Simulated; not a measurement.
# Se16Ga15, r2SCAN: a self-consistent calculation at fixed positions

Program: an electronic-structure code (development build), plane waves with its own PAW datasets. The cell is a crystal's, with a point defect. It was generated, and needn't be a real material.

## Input

Lengths are in Å, energies in eV and positions fractional. Keys for the starting density, mixing and convergence are left out.

```yaml
crystal:
  lattice:
    - [5.54211, 3.236709, 0.008739]
    - [-3.713824, 6.506473, 0.09554]
    - [-0.083, 0.186676, 15.822603]
  atoms:
    - { symbol: Se, position: [0.28752, 0.511118, 0.156126] }
    - { symbol: Se, position: [0.330567, 0.006027, 0.154118] }
    - { symbol: Se, position: [0.835102, 0.24939, 0.144305] }
    - { symbol: Se, position: [0.806181, 0.792639, 0.148748] }
    - { symbol: Se, position: [0.295255, 0.508056, 0.861661] }
    - { symbol: Se, position: [0.330184, 0.985255, 0.864307] }
    - { symbol: Se, position: [0.822609, 0.269502, 0.843438] }
    - { symbol: Se, position: [0.84395, 0.763704, 0.833901] }
    - { symbol: Ga, position: [0.126511, 0.238165, 0.438411] }
    - { symbol: Ga, position: [0.153109, 0.729161, 0.421993] }
    - { symbol: Ga, position: [0.660053, 0.976093, 0.438909] }
    - { symbol: Ga, position: [0.680097, 0.534014, 0.422993] }
    - { symbol: Ga, position: [0.130123, 0.248236, 0.571729] }
    - { symbol: Ga, position: [0.692086, 0.981499, 0.56529] }
    - { symbol: Ga, position: [0.714174, 0.513031, 0.579344] }
    - { symbol: Ga, position: [0.021522, 0.01812, 0.084601] }
    - { symbol: Ga, position: [0.973054, 0.515453, 0.074372] }
    - { symbol: Ga, position: [0.52398, 0.74473, 0.07663] }
    - { symbol: Ga, position: [0.512103, 0.254448, 0.059491] }
    - { symbol: Ga, position: [0.996216, 0.982539, 0.933604] }
    - { symbol: Ga, position: [0.009349, 0.492568, 0.923751] }
    - { symbol: Ga, position: [0.523337, 0.756739, 0.922796] }
    - { symbol: Ga, position: [0.46557, 0.280186, 0.92] }
    - { symbol: Se, position: [0.962391, 0.996459, 0.341278] }
    - { symbol: Se, position: [0.966078, 0.505774, 0.350721] }
    - { symbol: Se, position: [0.519195, 0.758696, 0.350216] }
    - { symbol: Se, position: [0.506455, 0.247566, 0.350547] }
    - { symbol: Se, position: [0.002225, 0.997143, 0.655113] }
    - { symbol: Se, position: [0.026943, 0.499024, 0.649357] }
    - { symbol: Se, position: [0.501714, 0.730473, 0.649586] }
    - { symbol: Se, position: [0.501728, 0.227199, 0.652018] }
kpoints:
  mp_grid: { grid: [3, 3, 2], shift: [0.0, 0.0, 0.0] }
magnetization:
  spin_polarized: false
scf:
  occupations: { method: fermi_dirac }
  lower_state_search: "off"
hamiltonian:
  pseudopotentials: { kind: paw }
  xc: r2scan
basis:
  ecutwfc: 500
```

## Result

- Free energy: -144514.2859 eV per cell, -4661.7512 eV per atom (its zero depends on the PAW datasets)
- Energy extrapolated to zero smearing: -144514.1765 eV per cell
- Valence electrons: 451
- k-points at the start of the run: 10
- Spin: not polarised

Electrons near each atom are the smooth valence density's integral over a sphere (radii in Å: Se 1.40, Ga 1.40). The spheres may overlap, only waves up to 11 Å⁻¹ are summed, and the values aren't ionic charges.

| Atom | Electrons |
|---|---|
| Se 1 | 14.99 |
| Se 2 | 15.11 |
| Se 3 | 15.16 |
| Se 4 | 15.26 |
| Se 5 | 15.46 |
| Se 6 | 15.16 |
| Se 7 | 14.98 |
| Se 8 | 14.99 |
| Ga 9 | 12.07 |
| Ga 10 | 11.83 |
| Ga 11 | 12.50 |
| Ga 12 | 12.45 |
| Ga 13 | 12.36 |
| Ga 14 | 12.36 |
| Ga 15 | 12.13 |
| Ga 16 | 12.42 |
| Ga 17 | 12.12 |
| Ga 18 | 12.23 |
| Ga 19 | 12.03 |
| Ga 20 | 12.04 |
| Ga 21 | 12.49 |
| Ga 22 | 12.19 |
| Ga 23 | 12.36 |
| Se 24 | 14.97 |
| Se 25 | 15.24 |
| Se 26 | 15.18 |
| Se 27 | 14.91 |
| Se 28 | 14.96 |
| Se 29 | 15.02 |
| Se 30 | 14.93 |
| Se 31 | 14.88 |

Long-wave Fourier components of the smooth valence density, as its integral over the cell times exp(-iG·r), in electrons:

| h k l | d, Å | Re | Im |
|---|---|---|---|
| 0 0 1 | 15.819 | 11.3 | -4.93 |
| 0 0 2 | 7.909 | 34.3 | 8.37 |
| 0 1 0 | 7.490 | 1.80 | -1.50 |
| 0 1 1 | 6.837 | 6.41 | -0.60 |
| 0 1 -1 | 6.703 | -6.76 | 10.9 |
| 1 0 0 | 6.418 | 9.58 | 22.4 |
| 1 0 1 | 5.952 | 2.32 | -20.2 |
| 1 0 -1 | 5.942 | -4.02 | -19.3 |
| 0 1 2 | 5.509 | -14.2 | -15.5 |
| 0 1 -2 | 5.370 | 11.0 | -1.09 |
| 0 0 3 | 5.273 | -0.77 | -7.84 |
| 1 0 2 | 4.990 | 1.94 | 2.99 |
| 1 0 -2 | 4.977 | -9.03 | 7.22 |
| 1 1 0 | 4.897 | -23.1 | -6.41 |

This state isn't known to be the ground state.
